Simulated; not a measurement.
# Au4Ni4Mn8, PBE: a self-consistent calculation at fixed positions

Program: an electronic-structure code (development build), plane waves with its own PAW datasets. The cell is a known structure type with other elements put in, at an estimated volume. It was generated, and needn't be a real material.

## Input

Lengths are in Å, energies in eV and positions fractional. Keys for the starting density, mixing and convergence are left out.

```yaml
crystal:
  lattice:
    - [4.12348127, 0.0, 0.0]
    - [0.0, 3.55613983, 0.0]
    - [0.00835375, 0.0, 11.96968239]
  symmetry: { detect: false, time_reversal: true }
  atoms:
    - { symbol: Au, position: [0.0, 0.0, 0.0] }
    - { symbol: Au, position: [0.0, 0.0, 0.5] }
    - { symbol: Au, position: [0.0, 0.0, 0.25] }
    - { symbol: Au, position: [0.0, 0.0, 0.75] }
    - { symbol: Ni, position: [0.5, 0.5, 0.0], spin: 2.0 }
    - { symbol: Ni, position: [0.5, 0.5, 0.5], spin: 2.0 }
    - { symbol: Ni, position: [0.5, 0.5, 0.25], spin: 2.0 }
    - { symbol: Ni, position: [0.5, 0.5, 0.75], spin: 2.0 }
    - { symbol: Mn, position: [0.6277, 0.0, 0.12545], spin: 4.5 }
    - { symbol: Mn, position: [0.6277, 0.0, 0.62545], spin: 4.5 }
    - { symbol: Mn, position: [0.3723, 0.0, 0.37455], spin: 4.5 }
    - { symbol: Mn, position: [0.3723, 0.0, 0.87455], spin: 4.5 }
    - { symbol: Mn, position: [0.1089, 0.5, 0.1291], spin: 4.5 }
    - { symbol: Mn, position: [0.1089, 0.5, 0.6291], spin: 4.5 }
    - { symbol: Mn, position: [0.8911, 0.5, 0.3709], spin: 4.5 }
    - { symbol: Mn, position: [0.8911, 0.5, 0.8709], spin: 4.5 }
kpoints:
  mp_grid: { grid: [5, 5, 2], shift: [0.0, 0.0, 0.5] }
magnetization:
  spin_polarized: true
scf:
  occupations: { method: fermi_dirac, width: 0.0662 }
  lower_state_search: standard
hamiltonian:
  pseudopotentials: { kind: paw }
  xc: pbe
basis:
  ecutwfc: 420
```

## Result

- Free energy: -107125.0323 eV per cell, -6695.3145 eV per atom (its zero depends on the PAW datasets)
- Energy extrapolated to zero smearing: -107124.9235 eV per cell
- Valence electrons: 268
- k-points at the start of the run: 25
- Spin: collinear

Electrons near each atom are the smooth valence density's integral over a sphere (radii in Å: Au 1.40, Ni 1.38, Mn 1.40). The spheres may overlap, only waves up to 11 Å⁻¹ are summed, and the values aren't ionic charges. The spin moments are the program's own, from other spheres that don't overlap.

| Atom | Electrons | Spin moment, μB |
|---|---|---|
| Au 1 | 18.92 | 0.00 |
| Au 2 | 18.92 | 0.00 |
| Au 3 | 19.05 | 0.00 |
| Au 4 | 19.05 | 0.00 |
| Ni 5 | 18.37 | 0.00 |
| Ni 6 | 18.37 | 0.00 |
| Ni 7 | 18.51 | 0.00 |
| Ni 8 | 18.51 | 0.00 |
| Mn 9 | 15.77 | 2.57 |
| Mn 10 | 15.77 | 2.57 |
| Mn 11 | 15.77 | -2.57 |
| Mn 12 | 15.77 | -2.57 |
| Mn 13 | 15.61 | -2.57 |
| Mn 14 | 15.61 | -2.57 |
| Mn 15 | 15.61 | 2.57 |
| Mn 16 | 15.61 | 2.57 |

Long-wave Fourier components of the smooth valence density, as its integral over the cell times exp(-iG·r), in electrons:

| h k l | d, Å | Re | Im |
|---|---|---|---|
| 0 0 2 | 5.985 | -3.08 | 0.00 |
| 1 0 0 | 4.123 | 0.22 | 0.00 |
| 0 1 0 | 3.556 | -5.58 | 0.00 |
| 1 0 2 | 3.397 | 2.35 | 0.00 |
| 1 0 -2 | 3.394 | -5.56 | 0.00 |
| 0 1 2 | 3.057 | 1.95 | 0.00 |
| 0 1 -2 | 3.057 | 1.95 | 0.00 |
| 0 0 4 | 2.992 | 17.8 | 0.00 |
| 1 1 0 | 2.693 | 36.5 | 0.00 |
| 1 -1 0 | 2.693 | 36.5 | 0.00 |
| 1 1 2 | 2.456 | 50.6 | 0.00 |
| 1 -1 2 | 2.456 | 50.6 | 0.00 |
| 1 1 -2 | 2.455 | -47.4 | 0.00 |
| 1 -1 -2 | 2.455 | -47.4 | 0.00 |

This state isn't known to be the ground state.
